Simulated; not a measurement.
# YTl3, PBE with spin-orbit coupling: a self-consistent calculation at fixed positions

Program: an electronic-structure code (development build), plane waves with its own PAW datasets. The cell is a known structure type with other elements put in, at an estimated volume. It was generated, and needn't be a real material.

## Input

Lengths are in Å, energies in eV and positions fractional. Keys for the starting density, mixing and convergence are left out.

```yaml
crystal:
  lattice:
    - [4.609949, 0.0, 0.0]
    - [0.0, 4.609949, 0.0]
    - [0.0, 0.0, 4.609949]
  atoms:
    - { symbol: "Y", position: [0.0, 0.0, 0.0] }
    - { symbol: Tl, position: [0.0, 0.5, 0.5] }
    - { symbol: Tl, position: [0.5, 0.0, 0.5] }
    - { symbol: Tl, position: [0.5, 0.5, 0.0] }
kpoints:
  mp_grid: { grid: [4, 4, 4], shift: [0.5, 0.5, 0.5] }
magnetization:
  noncollinear: true
  spin_orbit: true
scf:
  occupations: { method: fermi_dirac, width: 0.0191 }
hamiltonian:
  pseudopotentials: { kind: paw_fr }
  xc: pbe
basis:
  ecutwfc: 420
```

## Result

- Free energy: -38290.1095 eV per cell, -9572.5274 eV per atom (its zero depends on the PAW datasets)
- Energy extrapolated to zero smearing: -38290.1049 eV per cell
- Valence electrons: 50
- k-points at the start of the run: 4
- Spin: spinor wavefunctions, with every site's spin moment under 0.01 μB

Electrons near each atom are the smooth valence density's integral over a sphere (radii in Å: Y 1.40, Tl 1.40). The spheres may overlap, only waves up to 11 Å⁻¹ are summed, and the values aren't ionic charges.

| Atom | Electrons |
|---|---|
| Y 1 | 8.88 |
| Tl 2 | 11.41 |
| Tl 3 | 11.41 |
| Tl 4 | 11.41 |

Long-wave Fourier components of the smooth valence density, as its integral over the cell times exp(-iG·r), in electrons:

| h k l | d, Å | Re | Im |
|---|---|---|---|
| 0 0 1 | 4.610 | -2.04 | 0.00 |
| 0 1 0 | 4.610 | -2.04 | 0.00 |
| 1 0 0 | 4.610 | -2.04 | 0.00 |
| 0 1 1 | 3.260 | -1.89 | 0.00 |
| 0 1 -1 | 3.260 | -1.89 | 0.00 |
| 1 0 1 | 3.260 | -1.89 | 0.00 |
| 1 0 -1 | 3.260 | -1.89 | 0.00 |
| 1 1 0 | 3.260 | -1.89 | 0.00 |
| 1 -1 0 | 3.260 | -1.89 | 0.00 |
| 1 1 1 | 2.662 | 22.4 | 0.00 |
| 1 1 -1 | 2.662 | 22.4 | 0.00 |
| 1 -1 1 | 2.662 | 22.4 | 0.00 |
| 1 -1 -1 | 2.662 | 22.4 | 0.00 |
| 0 0 2 | 2.305 | 18.2 | 0.00 |

This state isn't known to be the ground state.
